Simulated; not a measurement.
# Ni2S2, PBE with spin-orbit coupling: a self-consistent calculation at fixed positions

Program: an electronic-structure code (development build), plane waves with its own PAW datasets. The cell is a known structure type with other elements put in, at an estimated volume. It was generated, and needn't be a real material.

## Input

Lengths are in Å, energies in eV and positions fractional. Keys for the starting density, mixing and convergence are left out.

```yaml
crystal:
  lattice:
    - [3.494069, 0.0, 0.0]
    - [-1.747034, 3.025953, 0.0]
    - [0.0, 0.0, 5.111554]
  atoms:
    - { symbol: Ni, position: [0.0, 0.0, 0.0], spin: 2, spin_axis: [0.0, 0.0, 1.0] }
    - { symbol: Ni, position: [0.0, 0.0, 0.5], spin: -2, spin_axis: [0.0, 0.0, 1.0] }
    - { symbol: S, position: [0.33333, 0.66667, 0.25] }
    - { symbol: S, position: [0.66666, 0.33333, 0.75] }
kpoints:
  mp_grid: { grid: [6, 6, 4], shift: [0.0, 0.0, 0.5] }
magnetization:
  noncollinear: true
  spin_orbit: true
scf:
  occupations: { method: gaussian, width: 0.0528 }
hamiltonian:
  pseudopotentials: { kind: paw_fr }
  xc: pbe
basis:
  ecutwfc: 420
```

## Result

- Free energy: -13485.2619 eV per cell, -3371.3155 eV per atom (its zero depends on the PAW datasets)
- Energy extrapolated to zero smearing: -13485.2593 eV per cell
- Valence electrons: 48
- k-points at the start of the run: 14
- Spin: spinor wavefunctions
- Total spin moment of the cell: about (0.0, 0.0, 0.0) μB

Electrons near each atom are the smooth valence density's integral over a sphere (radii in Å: Ni 1.38, S 1.32). The spheres may overlap, only waves up to 11 Å⁻¹ are summed, and the values aren't ionic charges. The spin moments are the program's own, under a smooth weight round each atom that overlaps its neighbours', so an atom can show some of a neighbour's spin and they needn't add up to the total.

| Atom | Electrons | Spin moment (x, y, z), μB |
|---|---|---|
| Ni 1 | 17.86 | 0.00, 0.00, 0.38 |
| Ni 2 | 17.86 | 0.00, 0.00, -0.38 |
| S 3 | 5.46 | 0.00, 0.00, 0.00 |
| S 4 | 5.46 | 0.00, 0.00, 0.00 |

Long-wave Fourier components of the smooth valence density, as its integral over the cell times exp(-iG·r), in electrons:

| h k l | d, Å | Re | Im |
|---|---|---|---|
| 1 0 0 | 3.026 | 24.7 | 0.00 |
| 1 -1 0 | 3.026 | 24.7 | 0.00 |
| 0 1 0 | 3.026 | 24.7 | 0.00 |
| 0 1 1 | 2.604 | 3.37 | 0.00 |
| 0 1 -1 | 2.604 | -3.37 | 0.00 |
| 1 0 1 | 2.604 | -3.37 | 0.00 |
| 1 0 -1 | 2.604 | 3.37 | 0.00 |
| 1 -1 1 | 2.604 | 3.37 | 0.00 |
| 1 -1 -1 | 2.604 | -3.37 | 0.00 |
| 0 0 2 | 2.556 | 21.3 | 0.00 |
| 1 0 2 | 1.952 | 21.2 | 0.00 |
| 1 0 -2 | 1.952 | 21.2 | 0.00 |
| 1 -1 2 | 1.952 | 21.2 | 0.00 |
| 1 -1 -2 | 1.952 | 21.2 | 0.00 |

This state isn't known to be the ground state.
